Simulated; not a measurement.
# Ge2O8Mn4, PBE +U: a self-consistent calculation at fixed positions

Program: an electronic-structure code (development build), plane waves with its own PAW datasets. The cell is a known structure type with other elements put in, at an estimated volume. It was generated, and needn't be a real material.

## Input

Lengths are in Å, energies in eV and positions fractional. Keys for the starting density, mixing and convergence are left out.

```yaml
crystal:
  lattice:
    - [0.0, 4.22389515, 4.22389515]
    - [4.22389515, 0.0, 4.22389515]
    - [4.22389515, 4.22389515, 0.0]
  atoms:
    - { symbol: Ge, position: [0.0, 0.0, 0.0] }
    - { symbol: Ge, position: [0.25, 0.25, 0.25] }
    - { symbol: O, position: [0.375, 0.375, 0.375] }
    - { symbol: O, position: [0.375, 0.875, 0.875] }
    - { symbol: O, position: [0.375, 0.375, 0.875] }
    - { symbol: O, position: [0.875, 0.375, 0.875] }
    - { symbol: O, position: [0.875, 0.375, 0.375] }
    - { symbol: O, position: [0.875, 0.875, 0.875] }
    - { symbol: O, position: [0.375, 0.875, 0.375] }
    - { symbol: O, position: [0.875, 0.875, 0.375] }
    - { symbol: Mn, position: [0.625, 0.625, 0.625] }
    - { symbol: Mn, position: [0.125, 0.625, 0.625] }
    - { symbol: Mn, position: [0.625, 0.625, 0.125] }
    - { symbol: Mn, position: [0.625, 0.125, 0.625] }
kpoints:
  mp_grid: { grid: [4, 4, 4], shift: [0.0, 0.0, 0.0] }
magnetization:
  spin_polarized: true
scf:
  occupations: { method: fermi_dirac, width: 0.0119 }
hamiltonian:
  pseudopotentials: { kind: paw }
  xc: pbe
  hubbard:
    projectors: atomic
    sites: [{ species: Mn, l: d, u: 4.06, j: 0.57 }]
basis:
  ecutwfc: 420
```

## Result

- Free energy: -28720.8667 eV per cell, -2051.4905 eV per atom (its zero depends on the PAW datasets)
- Energy extrapolated to zero smearing: -28720.8667 eV per cell
- Valence electrons: 136
- k-points at the start of the run: 36 (the crystal's symmetry wasn't imposed)
- Spin: collinear
- Total spin moment of the cell: about 0.0 μB

Electrons near each atom are the smooth valence density's integral over a sphere (radii in Å: Ge 1.40, O 0.95, Mn 1.40). The spheres may overlap, only waves up to 11 Å⁻¹ are summed, and the values aren't ionic charges. The spin moments are the program's own, from other spheres that don't overlap.

| Atom | Electrons | Spin moment, μB |
|---|---|---|
| Ge 1 | 14.21 | 0.00 |
| Ge 2 | 14.21 | 0.00 |
| O 3 | 5.76 | -0.03 |
| O 4 | 5.76 | 0.03 |
| O 5 | 5.76 | 0.03 |
| O 6 | 5.76 | -0.03 |
| O 7 | 5.76 | 0.03 |
| O 8 | 5.76 | -0.03 |
| O 9 | 5.76 | -0.03 |
| O 10 | 5.76 | 0.03 |
| Mn 11 | 14.44 | 4.10 |
| Mn 12 | 14.44 | -4.10 |
| Mn 13 | 14.44 | -4.10 |
| Mn 14 | 14.44 | 4.10 |

Long-wave Fourier components of the smooth valence density, as its integral over the cell times exp(-iG·r), in electrons:

| h k l | d, Å | Re | Im |
|---|---|---|---|
| 0 0 1 | 4.877 | -6.27 | 6.27 |
| 0 1 0 | 4.877 | -6.27 | 6.27 |
| 1 0 0 | 4.877 | -6.27 | 6.27 |
| 1 1 1 | 4.877 | -6.27 | -6.27 |
| 0 1 -1 | 2.987 | 18.7 | 0.00 |
| 1 0 -1 | 2.987 | 18.7 | 0.00 |
| 1 1 2 | 2.987 | 18.7 | 0.00 |
| 1 -1 0 | 2.987 | 18.7 | 0.00 |
| 1 2 1 | 2.987 | 18.7 | 0.00 |
| 2 1 1 | 2.987 | 18.7 | 0.00 |
| 0 1 2 | 2.547 | 21.9 | 21.9 |
| 0 2 1 | 2.547 | 21.9 | 21.9 |
| 1 0 2 | 2.547 | 21.9 | 21.9 |
| 1 1 -1 | 2.547 | 21.9 | -21.9 |

This state isn't known to be the ground state.
